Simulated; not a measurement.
# Dy2Cs2Se6Zn2, r2SCAN: a self-consistent calculation at fixed positions

Program: an electronic-structure code (development build), plane waves with its own PAW datasets. The cell is strained, with displaced atoms. It was generated, and needn't be a real material.

## Input

Lengths are in Å, energies in eV and positions fractional. Keys for the starting density, mixing and convergence are left out.

```yaml
crystal:
  lattice:
    - [4.147577, 0.025607, 0.002726]
    - [2.024887, -7.841089, 0.033759]
    - [-0.007203, 0.044833, -10.889056]
  atoms:
    - { symbol: Dy, position: [0.94226, 0.000125, 0.034005] }
    - { symbol: Dy, position: [0.060259, 0.009414, 0.481306] }
    - { symbol: Cs, position: [0.768563, 0.515442, 0.735083] }
    - { symbol: Cs, position: [0.229192, 0.494915, 0.255509] }
    - { symbol: Se, position: [0.394282, 0.229798, 0.94336] }
    - { symbol: Se, position: [0.699278, 0.77688, 0.45407] }
    - { symbol: Se, position: [0.617634, 0.750533, 0.072002] }
    - { symbol: Se, position: [0.433333, 0.24493, 0.545878] }
    - { symbol: Se, position: [0.055504, 0.890425, 0.743365] }
    - { symbol: Se, position: [0.999033, 0.10634, 0.260305] }
    - { symbol: Zn, position: [0.462696, 0.037456, 0.750163] }
    - { symbol: Zn, position: [0.466511, 0.930009, 0.244351] }
kpoints:
  mp_grid: { grid: [5, 3, 2], shift: [0.0, 0.0, 0.0] }
magnetization:
  spin_polarized: false
scf:
  occupations: { method: fermi_dirac }
  lower_state_search: standard
hamiltonian:
  pseudopotentials: { kind: paw }
  xc: r2scan
basis:
  ecutwfc: 500
```

## Result

- Free energy: -72135.7219 eV per cell, -6011.3102 eV per atom (its zero depends on the PAW datasets)
- Energy extrapolated to zero smearing: -72135.4661 eV per cell
- Valence electrons: 178
- k-points at the start of the run: 16
- Spin: not polarised

Electrons near each atom are the smooth valence density's integral over a sphere (radii in Å: Dy 1.40, Cs 1.40, Se 1.40, Zn 1.40). The spheres may overlap, only waves up to 11 Å⁻¹ are summed, and the values aren't ionic charges.

| Atom | Electrons |
|---|---|
| Dy 1 | 17.86 |
| Dy 2 | 17.92 |
| Cs 3 | 6.70 |
| Cs 4 | 6.69 |
| Se 5 | 15.07 |
| Se 6 | 15.13 |
| Se 7 | 15.16 |
| Se 8 | 15.05 |
| Se 9 | 15.19 |
| Se 10 | 15.50 |
| Zn 11 | 11.28 |
| Zn 12 | 11.63 |

Long-wave Fourier components of the smooth valence density, as its integral over the cell times exp(-iG·r), in electrons:

| h k l | d, Å | Re | Im |
|---|---|---|---|
| 0 0 1 | 10.889 | -3.84 | -7.59 |
| 0 1 0 | 7.853 | 71.2 | 1.66 |
| 0 1 -1 | 6.395 | -8.92 | 6.11 |
| 0 1 1 | 6.345 | 6.38 | -4.02 |
| 0 0 2 | 5.444 | 13.7 | -5.71 |
| 0 1 -2 | 4.492 | -3.00 | -5.16 |
| 0 1 2 | 4.457 | 11.1 | -5.74 |
| 1 0 0 | 4.022 | -0.17 | -1.12 |
| 1 1 0 | 3.998 | -5.38 | -1.18 |
| 0 2 0 | 3.927 | 8.65 | 1.06 |
| 1 0 1 | 3.774 | 2.88 | -2.70 |
| 1 0 -1 | 3.772 | -12.2 | 10.8 |
| 1 1 -1 | 3.757 | 19.4 | 4.42 |
| 1 1 1 | 3.749 | -19.3 | 0.47 |

This state isn't known to be the ground state.
